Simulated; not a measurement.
# Tm2Si2O, PBE: a self-consistent calculation at fixed positions

Program: an electronic-structure code (development build), plane waves with its own PAW datasets. The cell is a known structure type with other elements put in, then strained and with its atoms displaced. It was generated, and needn't be a real material.

## Input

Lengths are in Å, energies in eV and positions fractional. Keys for the starting density, mixing and convergence are left out.

```yaml
crystal:
  lattice:
    - [0.000504, 0.003265, 3.786705]
    - [3.981312, -2.680028, 1.891573]
    - [3.979369, 2.677889, -1.890512]
  atoms:
    - { symbol: Tm, position: [0.489234, 0.712978, 0.723787] }
    - { symbol: Tm, position: [0.520517, 0.282384, 0.337018] }
    - { symbol: Si, position: [0.830819, 0.709395, 0.31305] }
    - { symbol: Si, position: [0.241276, 0.273547, 0.741005] }
    - { symbol: O, position: [0.958642, 0.043921, 0.956673] }
kpoints:
  mp_grid: { grid: [6, 4, 4], shift: [0.5, 0.0, 0.0] }
magnetization:
  spin_polarized: false
scf:
  occupations: { method: fermi_dirac }
  lower_state_search: "off"
hamiltonian:
  pseudopotentials: { kind: paw }
  xc: pbe
basis:
  ecutwfc: 420
```

## Result

- Free energy: -27660.7589 eV per cell, -5532.1518 eV per atom (its zero depends on the PAW datasets)
- Energy extrapolated to zero smearing: -27660.4357 eV per cell
- Valence electrons: 60
- k-points at the start of the run: 48
- Spin: not polarised

Electrons near each atom are the smooth valence density's integral over a sphere (radii in Å: Tm 1.40, Si 1.40, O 0.95). The spheres may overlap, only waves up to 11 Å⁻¹ are summed, and the values aren't ionic charges.

| Atom | Electrons |
|---|---|
| Tm 1 | 21.12 |
| Tm 2 | 21.14 |
| Si 3 | 3.64 |
| Si 4 | 3.70 |
| O 5 | 5.44 |

Long-wave Fourier components of the smooth valence density, as its integral over the cell times exp(-iG·r), in electrons:

| h k l | d, Å | Re | Im |
|---|---|---|---|
| 0 1 0 | 4.448 | -4.17 | -1.53 |
| 0 0 1 | 4.446 | -9.03 | 4.03 |
| 0 1 1 | 3.980 | -20.9 | 4.87 |
| 1 1 0 | 3.420 | 12.3 | 0.32 |
| 1 0 -1 | 3.419 | 10.2 | 1.53 |
| 1 0 0 | 3.095 | -26.9 | 1.91 |
| 1 1 -1 | 3.091 | -26.9 | -6.89 |
| 0 1 -1 | 2.681 | 30.7 | 3.51 |
| 1 -1 -1 | 2.444 | 28.2 | 4.44 |
| 1 1 1 | 2.443 | 25.1 | -3.67 |
| 1 2 0 | 2.442 | 27.5 | -1.16 |
| 1 0 -2 | 2.440 | 25.0 | 6.70 |
| 0 2 1 | 2.379 | 22.3 | -4.02 |
| 0 1 2 | 2.378 | 23.4 | -6.82 |

This state isn't known to be the ground state.
